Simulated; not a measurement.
# Ga13Cs2, r2SCAN: a self-consistent calculation at fixed positions

Program: an electronic-structure code (development build), plane waves with its own PAW datasets. The cell is a crystal's, with a point defect. It was generated, and needn't be a real material.

## Input

Lengths are in Å, energies in eV and positions fractional. Keys for the starting density, mixing and convergence are left out.

```yaml
crystal:
  lattice:
    - [6.856378, -0.002484, -0.024359]
    - [-3.430341, 5.915087, 0.028928]
    - [-3.464532, 2.000807, 9.997035]
  atoms:
    - { symbol: Ga, position: [0.400282, 0.510715, 0.361689] }
    - { symbol: Ga, position: [0.52379, 0.518876, 0.599861] }
    - { symbol: Ga, position: [0.220341, 0.796068, 0.226554] }
    - { symbol: Ga, position: [0.20062, 0.157534, 0.243565] }
    - { symbol: Ga, position: [0.805922, 0.780018, 0.212858] }
    - { symbol: Ga, position: [0.777474, 0.212701, 0.765101] }
    - { symbol: Ga, position: [0.799073, 0.796794, 0.769765] }
    - { symbol: Ga, position: [0.797685, 0.173694, 0.041062] }
    - { symbol: Ga, position: [0.798502, 0.579997, 0.059943] }
    - { symbol: Ga, position: [0.449084, 0.190115, 0.056566] }
    - { symbol: Ga, position: [0.203416, 0.826129, 0.939136] }
    - { symbol: Ga, position: [0.584205, 0.819435, 0.95861] }
    - { symbol: Ga, position: [0.201888, 0.419483, 0.938731] }
    - { symbol: Cs, position: [0.804252, 0.21194, 0.400023] }
    - { symbol: Cs, position: [0.206509, 0.803326, 0.588694] }
kpoints:
  mp_grid: { grid: [3, 3, 2], shift: [0.5, 0.0, 0.0] }
magnetization:
  spin_polarized: false
scf:
  occupations: { method: fermi_dirac, width: 0.1316 }
  lower_state_search: "off"
hamiltonian:
  pseudopotentials: { kind: paw }
  xc: r2scan
basis:
  ecutwfc: 500
```

## Result

- Free energy: -60644.7521 eV per cell, -4042.9835 eV per atom (its zero depends on the PAW datasets)
- Energy extrapolated to zero smearing: -60644.6073 eV per cell
- Valence electrons: 187
- k-points at the start of the run: 10
- Spin: not polarised

Electrons near each atom are the smooth valence density's integral over a sphere (radii in Å: Ga 1.40, Cs 1.40). The spheres may overlap, only waves up to 11 Å⁻¹ are summed, and the values aren't ionic charges.

| Atom | Electrons |
|---|---|
| Ga 1 | 11.94 |
| Ga 2 | 11.84 |
| Ga 3 | 11.96 |
| Ga 4 | 11.92 |
| Ga 5 | 12.03 |
| Ga 6 | 11.72 |
| Ga 7 | 11.79 |
| Ga 8 | 12.03 |
| Ga 9 | 12.08 |
| Ga 10 | 12.07 |
| Ga 11 | 11.88 |
| Ga 12 | 12.18 |
| Ga 13 | 11.83 |
| Cs 14 | 6.71 |
| Cs 15 | 6.69 |

Long-wave Fourier components of the smooth valence density, as its integral over the cell times exp(-iG·r), in electrons:

| h k l | d, Å | Re | Im |
|---|---|---|---|
| 0 0 1 | 9.979 | 47.2 | -14.4 |
| 1 -1 -1 | 5.830 | -0.26 | 6.78 |
| 1 0 0 | 5.813 | -9.15 | 7.90 |
| 0 1 0 | 5.795 | -2.06 | 14.2 |
| 1 0 -1 | 5.519 | 28.0 | 11.0 |
| 0 1 1 | 5.511 | 12.6 | -0.97 |
| 1 -1 0 | 5.499 | 11.8 | 1.05 |
| 0 0 2 | 4.989 | 4.16 | -2.89 |
| 1 -1 -2 | 4.670 | 12.5 | 10.7 |
| 1 0 1 | 4.640 | -13.5 | 6.17 |
| 0 1 -1 | 4.627 | 17.4 | 4.86 |
| 1 0 -2 | 4.220 | -36.4 | -7.43 |
| 0 1 2 | 4.219 | -14.8 | -10.8 |
| 1 -1 1 | 4.196 | -29.6 | -14.5 |

This state isn't known to be the ground state.
